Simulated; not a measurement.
# Fe2Ce, a composed functional: a self-consistent calculation at fixed positions

Program: an electronic-structure code (development build), plane waves with its own PAW datasets. The cell is a known structure type with other elements put in, at an estimated volume. It was generated, and needn't be a real material.

## Input

Lengths are in Å, energies in eV and positions fractional. Keys for the starting density, mixing and convergence are left out.

```yaml
crystal:
  lattice:
    - [1.99486431, 3.45520299, 0.0]
    - [-1.99486431, 3.45520299, 0.0]
    - [0.0, 0.0, 3.89593056]
  atoms:
    - { symbol: Fe, position: [0.3333, 0.3334, 0.5] }
    - { symbol: Fe, position: [0.6666, 0.6667, 0.5] }
    - { symbol: Ce, position: [0.0, 0.0, 0.0] }
kpoints:
  mp_grid: { grid: [5, 5, 5], shift: [0.0, 0.0, 0.0] }
magnetization:
  spin_polarized: false
scf:
  occupations: { method: fermi_dirac }
  lower_state_search: "off"
hamiltonian:
  pseudopotentials: { kind: paw }
  xc: { exchange: b88, correlation: pbe }
basis:
  ecutwfc: 420
```

## Result

- Free energy: -15575.8210 eV per cell, -5191.9403 eV per atom (its zero depends on the PAW datasets)
- Energy extrapolated to zero smearing: -15575.7049 eV per cell
- Valence electrons: 44
- k-points at the start of the run: 27
- Spin: not polarised

Electrons near each atom are the smooth valence density's integral over a sphere (radii in Å: Fe 1.40, Ce 1.40). The spheres may overlap, only waves up to 11 Å⁻¹ are summed, and the values aren't ionic charges.

| Atom | Electrons |
|---|---|
| Fe 1 | 15.94 |
| Fe 2 | 15.94 |
| Ce 3 | 9.40 |

Long-wave Fourier components of the smooth valence density, as the integral over the cell of the density times exp(-iG·r), in electrons:

| h k l | d, Å | Re | Im |
|---|---|---|---|
| 0 0 1 | 3.896 | -19.4 | 0.00 |
| 0 1 0 | 3.455 | -6.67 | 0.00 |
| 1 0 0 | 3.455 | -6.67 | 0.00 |
| 1 1 0 | 3.455 | -6.66 | 0.00 |
| 0 1 1 | 2.585 | 13.8 | 0.00 |
| 0 1 -1 | 2.585 | 13.8 | 0.00 |
| 1 0 1 | 2.585 | 13.8 | 0.00 |
| 1 0 -1 | 2.585 | 13.8 | 0.00 |
| 1 1 1 | 2.585 | 13.7 | 0.00 |
| 1 1 -1 | 2.585 | 13.7 | 0.00 |
| 1 -1 0 | 1.995 | 18.2 | 0.01 |
| 1 2 0 | 1.995 | 18.2 | -0.01 |
| 2 1 0 | 1.995 | 18.2 | 0.01 |
| 0 0 2 | 1.948 | 17.5 | 0.00 |

This state isn't known to be the ground state. Spin polarisation was switched off, and a magnetic state may lie much lower.
